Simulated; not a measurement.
# H2Nb2V2O8, revPBE: a self-consistent calculation at fixed positions

Program: an electronic-structure code (development build), plane waves with its own PAW datasets. The cell is a known structure type with other elements put in, then strained and with its atoms displaced. It was generated, and needn't be a real material.

## Input

Lengths are in Å, energies in eV and positions fractional. Keys for the starting density, mixing and convergence are left out.

```yaml
crystal:
  lattice:
    - [2.81429, 4.230343, 0.008801]
    - [2.785322, -4.211242, -0.015613]
    - [0.00752, -0.017771, -6.136063]
  atoms:
    - { symbol: H, position: [0.660151, 0.315449, 0.748676] }
    - { symbol: H, position: [0.316096, 0.677279, 0.27023] }
    - { symbol: Nb, position: [0.986132, 0.00738, 0.990838] }
    - { symbol: Nb, position: [0.990364, 0.983458, 0.49719] }
    - { symbol: V, position: [0.357201, 0.636521, 0.746801] }
    - { symbol: V, position: [0.630306, 0.339276, 0.257248] }
    - { symbol: O, position: [0.712276, 0.771918, 0.728238] }
    - { symbol: O, position: [0.275605, 0.249554, 0.234472] }
    - { symbol: O, position: [0.772181, 0.72217, 0.237929] }
    - { symbol: O, position: [0.245112, 0.276559, 0.727446] }
    - { symbol: O, position: [0.272344, 0.753334, 0.976398] }
    - { symbol: O, position: [0.744767, 0.255928, 0.479411] }
    - { symbol: O, position: [0.745748, 0.25168, 0.027516] }
    - { symbol: O, position: [0.260566, 0.744412, 0.520234] }
kpoints:
  mp_grid: { grid: [4, 4, 3], shift: [0.5, 0.0, 0.0] }
magnetization:
  spin_polarized: false
scf:
  occupations: { method: gaussian, width: 0.1548 }
  lower_state_search: "off"
hamiltonian:
  pseudopotentials: { kind: paw }
  xc: revpbe
basis:
  ecutwfc: 420
```

## Result

- Free energy: -19526.9768 eV per cell, -1394.7841 eV per atom (its zero depends on the PAW datasets)
- Energy extrapolated to zero smearing: -19526.9202 eV per cell
- Valence electrons: 102
- k-points at the start of the run: 24
- Spin: not polarised

Electrons near each atom are the smooth valence density's integral over a sphere (radii in Å: H 0.66, Nb 1.40, V 1.40, O 0.95). The spheres may overlap, only waves up to 11 Å⁻¹ are summed, and the values aren't ionic charges.

| Atom | Electrons |
|---|---|
| H 1 | 0.47 |
| H 2 | 0.45 |
| Nb 3 | 11.48 |
| Nb 4 | 11.60 |
| V 5 | 15.70 |
| V 6 | 15.45 |
| O 7 | 5.90 |
| O 8 | 5.83 |
| O 9 | 5.81 |
| O 10 | 5.84 |
| O 11 | 5.75 |
| O 12 | 5.83 |
| O 13 | 5.80 |
| O 14 | 5.81 |

Long-wave Fourier components of the smooth valence density, as its integral over the cell times exp(-iG·r), in electrons:

| h k l | d, Å | Re | Im |
|---|---|---|---|
| 0 0 1 | 6.136 | -1.47 | 0.24 |
| 1 0 0 | 4.681 | 2.04 | 0.75 |
| 0 1 0 | 4.652 | 4.56 | -0.48 |
| 1 -1 0 | 4.221 | 11.8 | 1.97 |
| 1 0 -1 | 3.724 | -15.8 | 0.29 |
| 1 0 1 | 3.720 | 16.2 | -0.18 |
| 0 1 1 | 3.716 | -16.0 | -1.17 |
| 0 1 -1 | 3.697 | 17.5 | -1.09 |
| 1 -1 -1 | 3.487 | 21.5 | 0.28 |
| 1 -1 1 | 3.468 | -22.1 | 2.13 |
| 0 0 2 | 3.068 | -4.57 | -2.73 |
| 1 1 0 | 2.800 | 29.0 | 3.11 |
| 1 0 -2 | 2.567 | 21.4 | 0.52 |
| 0 1 2 | 2.567 | 20.7 | 1.87 |

This state isn't known to be the ground state.
